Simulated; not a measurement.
# Tl6Hg6Pd3H9Eu3, a composed functional: a self-consistent calculation at fixed positions

Program: an electronic-structure code (development build), plane waves with its own PAW datasets. The cell is a stack of two films. It was generated, and needn't be a real material.

## Input

Lengths are in Å, energies in eV and positions fractional. Keys for the starting density, mixing and convergence are left out.

```yaml
crystal:
  lattice:
    - [3.770075, -0.009172, 0.01498]
    - [-0.009172, 3.801738, -0.019183]
    - [0.135819, -0.173927, 34.245409]
  atoms:
    - { symbol: Tl, position: [0.739355, 0.938422, 0.084493] }
    - { symbol: Tl, position: [0.714347, 0.994187, 0.185838] }
    - { symbol: Tl, position: [0.694575, 0.933764, 0.293786] }
    - { symbol: Tl, position: [0.733432, 0.908847, 0.404129] }
    - { symbol: Tl, position: [0.690048, 0.945314, 0.503372] }
    - { symbol: Tl, position: [0.750355, 0.938749, 0.614972] }
    - { symbol: Hg, position: [0.242754, 0.395535, 0.025627] }
    - { symbol: Hg, position: [0.286816, 0.408915, 0.129912] }
    - { symbol: Hg, position: [0.195012, 0.417338, 0.240495] }
    - { symbol: Hg, position: [0.245657, 0.464318, 0.350426] }
    - { symbol: Hg, position: [0.214844, 0.406083, 0.450113] }
    - { symbol: Hg, position: [0.185988, 0.416431, 0.564685] }
    - { symbol: Pd, position: [0.226218, 0.155144, 0.675844] }
    - { symbol: Pd, position: [0.224002, 0.164182, 0.785287] }
    - { symbol: Pd, position: [0.215318, 0.205954, 0.90366] }
    - { symbol: H, position: [0.267579, 0.676095, 0.676878] }
    - { symbol: H, position: [0.223529, 0.622112, 0.783732] }
    - { symbol: H, position: [0.267534, 0.649292, 0.903817] }
    - { symbol: H, position: [0.210709, 0.152223, 0.733865] }
    - { symbol: H, position: [0.207185, 0.152074, 0.84457] }
    - { symbol: H, position: [0.208615, 0.185018, 0.961529] }
    - { symbol: H, position: [0.70864, 0.184368, 0.673] }
    - { symbol: H, position: [0.683711, 0.136033, 0.79296] }
    - { symbol: H, position: [0.759589, 0.169441, 0.902623] }
    - { symbol: Eu, position: [0.729642, 0.695697, 0.737654] }
    - { symbol: Eu, position: [0.717174, 0.692357, 0.850619] }
    - { symbol: Eu, position: [0.754193, 0.619312, 0.96103] }
kpoints:
  mp_grid: { grid: [5, 5, 1], shift: [0.0, 0.0, 0.5] }
magnetization:
  spin_polarized: false
scf:
  occupations: { method: fermi_dirac }
  lower_state_search: "off"
hamiltonian:
  pseudopotentials: { kind: paw }
  xc:
    exchange: { pbe: { weight: 1.0, kappa: 0.49, mu: 0.1355 } }
    correlation: pbesol
basis:
  ecutwfc: 420
```

## Result

- Free energy: -196834.6357 eV per cell, -7290.1717 eV per atom (its zero depends on the PAW datasets)
- Energy extrapolated to zero smearing: -196833.2108 eV per cell
- Valence electrons: 312
- k-points at the start of the run: 13
- Spin: not polarised

Electrons near each atom are the smooth valence density's integral over a sphere (radii in Å: Tl 1.40, Hg 1.40, Pd 1.40, H 0.66, Eu 1.40). The spheres may overlap, only waves up to 11 Å⁻¹ are summed, and the values aren't ionic charges.

| Atom | Electrons |
|---|---|
| Tl 1 | 11.26 |
| Tl 2 | 11.24 |
| Tl 3 | 11.22 |
| Tl 4 | 11.28 |
| Tl 5 | 11.22 |
| Tl 6 | 11.27 |
| Hg 7 | 18.58 |
| Hg 8 | 18.58 |
| Hg 9 | 18.54 |
| Hg 10 | 18.53 |
| Hg 11 | 18.58 |
| Hg 12 | 18.53 |
| Pd 13 | 17.36 |
| Pd 14 | 17.57 |
| Pd 15 | 17.55 |
| H 16 | 0.60 |
| H 17 | 0.65 |
| H 18 | 0.65 |
| H 19 | 0.64 |
| H 20 | 0.59 |
| H 21 | 0.59 |
| H 22 | 0.62 |
| H 23 | 0.64 |
| H 24 | 0.65 |
| Eu 25 | 14.74 |
| Eu 26 | 14.73 |
| Eu 27 | 14.76 |

Long-wave Fourier components of the smooth valence density, as its integral over the cell times exp(-iG·r), in electrons:

| h k l | d, Å | Re | Im |
|---|---|---|---|
| 0 0 1 | 34.243 | 3.27 | 3.90 |
| 0 0 2 | 17.122 | -2.99 | 6.28 |
| 0 0 3 | 11.414 | -3.33 | -5.95 |
| 0 0 4 | 8.561 | -2.12 | 3.83 |
| 0 0 5 | 6.849 | -1.20 | 3.52 |
| 0 0 6 | 5.707 | -15.3 | 1.31 |
| 0 0 7 | 4.892 | 5.54 | -3.30 |
| 0 0 8 | 4.280 | 5.10 | -0.17 |
| 0 0 9 | 3.805 | 35.4 | -27.3 |
| 0 1 0 | 3.802 | -25.9 | -34.0 |
| 0 1 -1 | 3.783 | -7.21 | -24.8 |
| 0 1 1 | 3.774 | -11.7 | 21.6 |
| 1 0 0 | 3.770 | 6.06 | -43.9 |
| 1 0 1 | 3.751 | -13.0 | 10.6 |

This state isn't known to be the ground state.
